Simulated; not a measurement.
# CoS4Mo2, PBE: a self-consistent calculation at fixed positions

Program: an electronic-structure code (development build), plane waves with its own PAW datasets. The cell matches entry 2106827 of the Crystallography Open Database, at 1.042 times its volume per atom.

## Input

Lengths are in Å, energies in eV and positions fractional. Keys for the starting density, mixing and convergence are left out.

```yaml
crystal:
  lattice:
    - [0.0, 3.322383, 0.0]
    - [3.745847, -1.661191, 5.23361]
    - [2.890301, 0.0, -5.23361]
  atoms:
    - { symbol: Co, position: [0.0, 0.0, 0.0] }
    - { symbol: S, position: [0.3622, 0.7244, 0.0228] }
    - { symbol: S, position: [0.6378, 0.2756, 0.9772] }
    - { symbol: S, position: [0.1045, 0.209, 0.4411] }
    - { symbol: S, position: [0.8955, 0.791, 0.5589] }
    - { symbol: Mo, position: [0.2569, 0.5138, 0.3095] }
    - { symbol: Mo, position: [0.7431, 0.4862, 0.6905] }
kpoints:
  mp_grid: { grid: [6, 3, 4], shift: [0.5, 0.0, 0.0] }
magnetization:
  spin_polarized: false
scf:
  occupations: { method: fermi_dirac }
  lower_state_search: "off"
hamiltonian:
  pseudopotentials: { kind: paw }
  xc: pbe
basis:
  ecutwfc: 420
```

## Result

- Free energy: -18650.5324 eV per cell, -2664.3618 eV per atom (its zero depends on the PAW datasets)
- Energy extrapolated to zero smearing: -18650.4535 eV per cell
- Valence electrons: 69
- k-points at the start of the run: 36
- Spin: not polarised

Electrons near each atom are the smooth valence density's integral over a sphere (radii in Å: Co 1.39, S 1.32, Mo 1.40). The spheres may overlap, only waves up to 11 Å⁻¹ are summed, and the values aren't ionic charges.

| Atom | Electrons |
|---|---|
| Co 1 | 16.61 |
| S 2 | 5.42 |
| S 3 | 5.42 |
| S 4 | 5.53 |
| S 5 | 5.53 |
| Mo 6 | 12.77 |
| Mo 7 | 12.77 |

Long-wave Fourier components of the smooth valence density, as its integral over the cell times exp(-iG·r), in electrons:

| h k l | d, Å | Re | Im |
|---|---|---|---|
| 0 1 0 | 5.809 | -6.86 | 0.00 |
| 0 0 1 | 5.396 | 7.45 | 0.00 |
| 0 1 -1 | 5.234 | 19.9 | 0.00 |
| 0 1 1 | 3.307 | 17.1 | 0.00 |
| 0 2 -1 | 3.195 | 10.2 | 0.00 |
| 1 0 0 | 3.194 | 13.1 | 0.00 |
| 1 -1 0 | 3.194 | 13.1 | 0.00 |
| 0 1 -2 | 2.987 | 19.9 | 0.00 |
| 0 2 0 | 2.905 | 18.1 | 0.00 |
| 1 0 -1 | 2.904 | 21.3 | 0.00 |
| 1 -1 1 | 2.904 | 21.3 | 0.00 |
| 0 0 2 | 2.698 | 9.17 | 0.00 |
| 0 2 -2 | 2.617 | -6.30 | 0.00 |
| 1 0 1 | 2.616 | -7.05 | 0.00 |

This state isn't known to be the ground state.
